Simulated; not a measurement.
# ZrAg2PS4, r2SCAN: a self-consistent calculation at fixed positions

Program: an electronic-structure code (development build), plane waves with its own PAW datasets. The cell is a crystal's, with a point defect. It was generated, and needn't be a real material.

## Input

Lengths are in Å, energies in eV and positions fractional. Keys for the starting density, mixing and convergence are left out.

```yaml
crystal:
  lattice:
    - [-3.161458, 3.165141, 3.889706]
    - [3.165501, -3.150663, 3.881215]
    - [3.160431, 3.149636, -3.877926]
  atoms:
    - { symbol: Zr, position: [0.51194, 0.525375, 0.015832] }
    - { symbol: Ag, position: [0.75472, 0.284558, 0.495306] }
    - { symbol: Ag, position: [0.232333, 0.760225, 0.532886] }
    - { symbol: P, position: [0.012525, 0.981863, 0.007067] }
    - { symbol: S, position: [0.354527, 0.35322, 0.39499] }
    - { symbol: S, position: [0.676856, 0.079911, 0.017882] }
    - { symbol: S, position: [0.931941, 0.967582, 0.63482] }
    - { symbol: S, position: [0.994325, 0.678101, 0.981895] }
kpoints:
  mp_grid: { grid: [4, 4, 4], shift: [0.0, 0.0, 0.0] }
magnetization:
  spin_polarized: false
scf:
  occupations: { method: fermi_dirac }
  lower_state_search: "off"
hamiltonian:
  pseudopotentials: { kind: paw }
  xc: r2scan
basis:
  ecutwfc: 500
```

## Result

- Free energy: -23783.4458 eV per cell, -2972.9307 eV per atom (its zero depends on the PAW datasets)
- Energy extrapolated to zero smearing: -23783.3235 eV per cell
- Valence electrons: 79
- k-points at the start of the run: 36
- Spin: not polarised

Electrons near each atom are the smooth valence density's integral over a sphere (radii in Å: Zr 1.40, Ag 1.40, P 1.39, S 1.32). The spheres may overlap, only waves up to 11 Å⁻¹ are summed, and the values aren't ionic charges.

| Atom | Electrons |
|---|---|
| Zr 1 | 9.76 |
| Ag 2 | 18.37 |
| Ag 3 | 18.13 |
| P 4 | 6.12 |
| S 5 | 5.55 |
| S 6 | 5.55 |
| S 7 | 5.64 |
| S 8 | 6.03 |

Long-wave Fourier components of the smooth valence density, as its integral over the cell times exp(-iG·r), in electrons:

| h k l | d, Å | Re | Im |
|---|---|---|---|
| 1 0 0 | 4.910 | 0.55 | 2.98 |
| 0 1 0 | 4.908 | -4.17 | 1.33 |
| 1 0 -1 | 4.903 | -6.49 | -0.78 |
| 0 1 -1 | 4.892 | 5.45 | 0.47 |
| 1 -1 0 | 4.470 | -16.3 | -6.08 |
| 0 0 1 | 4.468 | -17.4 | 2.35 |
| 1 1 -1 | 3.885 | -21.6 | -0.47 |
| 1 -1 -1 | 3.163 | 25.6 | 5.86 |
| 1 -1 1 | 3.157 | 26.4 | 0.89 |
| 1 1 0 | 2.937 | 31.9 | 4.99 |
| 2 0 -1 | 2.935 | 31.6 | -3.54 |
| 0 2 -1 | 2.930 | 28.6 | -13.8 |
| 1 1 -2 | 2.927 | 29.6 | 9.74 |
| 0 1 1 | 2.659 | -5.65 | 5.62 |

This state isn't known to be the ground state.
